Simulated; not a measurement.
# Sr2Se2O6, PBE: a self-consistent calculation at fixed positions

Program: an electronic-structure code (development build), plane waves with its own PAW datasets. The cell is strained, with displaced atoms. It was generated, and needn't be a real material.

## Input

Lengths are in Å, energies in eV and positions fractional. Keys for the starting density, mixing and convergence are left out.

```yaml
crystal:
  lattice:
    - [6.627024, -0.011146, -0.014779]
    - [-0.009288, 5.512474, 0.029174]
    - [-1.354736, 0.024913, 4.250999]
  atoms:
    - { symbol: Sr, position: [0.709401, 0.24679, 0.339076] }
    - { symbol: Sr, position: [0.290408, 0.749355, 0.611223] }
    - { symbol: Se, position: [0.170138, 0.24738, 0.057251] }
    - { symbol: Se, position: [0.852261, 0.763053, 0.93629] }
    - { symbol: O, position: [0.106342, 0.238764, 0.66711] }
    - { symbol: O, position: [0.883497, 0.751248, 0.319314] }
    - { symbol: O, position: [0.331234, 0.45786, 0.197109] }
    - { symbol: O, position: [0.692299, 0.97237, 0.821694] }
    - { symbol: O, position: [0.672021, 0.505478, 0.83033] }
    - { symbol: O, position: [0.330608, 0.05511, 0.174108] }
kpoints:
  mp_grid: { grid: [3, 3, 4], shift: [0.5, 0.5, 0.5] }
magnetization:
  spin_polarized: false
scf:
  occupations: { method: fermi_dirac }
  lower_state_search: "off"
hamiltonian:
  pseudopotentials: { kind: paw }
  xc: pbe
basis:
  ecutwfc: 420
```

## Result

- Free energy: -21432.1645 eV per cell, -2143.2164 eV per atom (its zero depends on the PAW datasets)
- Energy extrapolated to zero smearing: -21432.1645 eV per cell
- Valence electrons: 88
- k-points at the start of the run: 18
- Spin: not polarised

Electrons near each atom are the smooth valence density's integral over a sphere (radii in Å: Sr 1.40, Se 1.40, O 0.95). The spheres may overlap, only waves up to 11 Å⁻¹ are summed, and the values aren't ionic charges.

| Atom | Electrons |
|---|---|
| Sr 1 | 8.00 |
| Sr 2 | 7.97 |
| Se 3 | 18.65 |
| Se 4 | 17.39 |
| O 5 | 5.81 |
| O 6 | 5.81 |
| O 7 | 5.95 |
| O 8 | 5.98 |
| O 9 | 5.67 |
| O 10 | 6.13 |

Long-wave Fourier components of the smooth valence density, as the integral over the cell of the density times exp(-iG·r), in electrons:

| h k l | d, Å | Re | Im |
|---|---|---|---|
| 1 0 0 | 6.310 | 9.87 | -0.35 |
| 0 1 0 | 5.512 | 1.60 | -2.34 |
| 0 0 1 | 4.248 | 19.3 | -1.39 |
| 1 0 -1 | 4.162 | 16.6 | -0.72 |
| 1 1 0 | 4.151 | -17.4 | 3.17 |
| 1 -1 0 | 4.151 | 20.9 | -1.49 |
| 0 1 1 | 3.382 | -10.3 | -0.93 |
| 0 1 -1 | 3.348 | 12.3 | -2.66 |
| 1 -1 -1 | 3.338 | 28.6 | -2.18 |
| 1 1 -1 | 3.305 | -27.3 | 0.58 |
| 2 0 0 | 3.155 | -26.7 | 2.28 |
| 1 0 1 | 3.111 | -3.68 | 2.75 |
| 2 0 -1 | 3.011 | -18.3 | -0.64 |
| 0 2 0 | 2.756 | -21.7 | 1.14 |

This state isn't known to be the ground state.
